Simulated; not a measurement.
# GdO2Bi, PBE0: a self-consistent calculation at fixed positions

Program: an electronic-structure code (development build), plane waves with its own PAW datasets. The cell is a known structure type with other elements put in, then strained and with its atoms displaced. It was generated, and needn't be a real material.

## Input

Lengths are in Å, energies in eV and positions fractional. Keys for the starting density, mixing and convergence are left out.

```yaml
crystal:
  lattice:
    - [3.359815, 0.007168, 0.002719]
    - [-1.6737, 2.902245, 0.004838]
    - [-1.672837, 0.978189, 6.165294]
  atoms:
    - { symbol: Gd, position: [0.511274, 0.504645, 0.499089], spin: 7.0 }
    - { symbol: O, position: [0.203609, 0.778027, 0.662261] }
    - { symbol: O, position: [0.802533, 0.229102, 0.338758] }
    - { symbol: Bi, position: [0.005049, 0.001352, 0.001784] }
kpoints:
  mp_grid: { grid: [4, 4, 2], shift: [0, 0, 0] }
magnetization:
  spin_polarized: true
scf:
  occupations: { method: fermi_dirac }
hamiltonian:
  pseudopotentials: { kind: paw }
  xc: pbe0
basis:
  ecutwfc: 420
```

## Result

The hybrid ran on the mesh above. Its free energy and density were then corrected to a 6×6×3 mesh, by adding the change that a PBE run showed between the two meshes.

- Free energy: -22867.0669 eV per cell, -5716.7667 eV per atom (its zero depends on the PAW datasets)
- Valence electrons: 45
- k-points at the start of the run: 20
- Spin: collinear
- Total spin moment of the cell: about 6.8 μB

Electrons near each atom are the smooth valence density's integral over a sphere (radii in Å: Gd 1.40, O 0.95, Bi 1.40). The spheres may overlap, only waves up to 11 Å⁻¹ are summed, and the values aren't ionic charges. The spin moments are the program's own, from other spheres that don't overlap.

| Atom | Electrons | Spin moment, μB |
|---|---|---|
| Gd 1 | 16.27 | 6.75 |
| O 2 | 5.80 | -0.06 |
| O 3 | 5.80 | -0.06 |
| Bi 4 | 12.65 | -0.23 |

Long-wave Fourier components of the smooth valence density, as its integral over the cell times exp(-iG·r), in electrons:

| h k l | d, Å | Re | Im |
|---|---|---|---|
| 0 0 1 | 6.165 | -8.83 | -0.21 |
| 0 0 2 | 3.082 | 14.9 | -0.04 |
| 1 0 0 | 2.880 | 0.06 | 0.42 |
| 0 1 0 | 2.869 | -1.32 | 0.20 |
| 1 -1 -1 | 2.869 | -1.90 | 0.39 |
| 1 0 -1 | 2.776 | 8.41 | -0.76 |
| 0 1 1 | 2.776 | 8.87 | -0.16 |
| 1 -1 0 | 2.769 | 9.05 | -0.59 |
| 1 0 1 | 2.469 | 19.9 | -0.94 |
| 1 -1 -2 | 2.460 | 21.0 | -0.40 |
| 0 1 -1 | 2.455 | 20.7 | -0.40 |
| 0 1 2 | 2.290 | 3.59 | -0.20 |
| 1 0 -2 | 2.285 | 2.89 | 0.53 |
| 1 -1 1 | 2.283 | 3.82 | 0.09 |

This state isn't known to be the ground state.
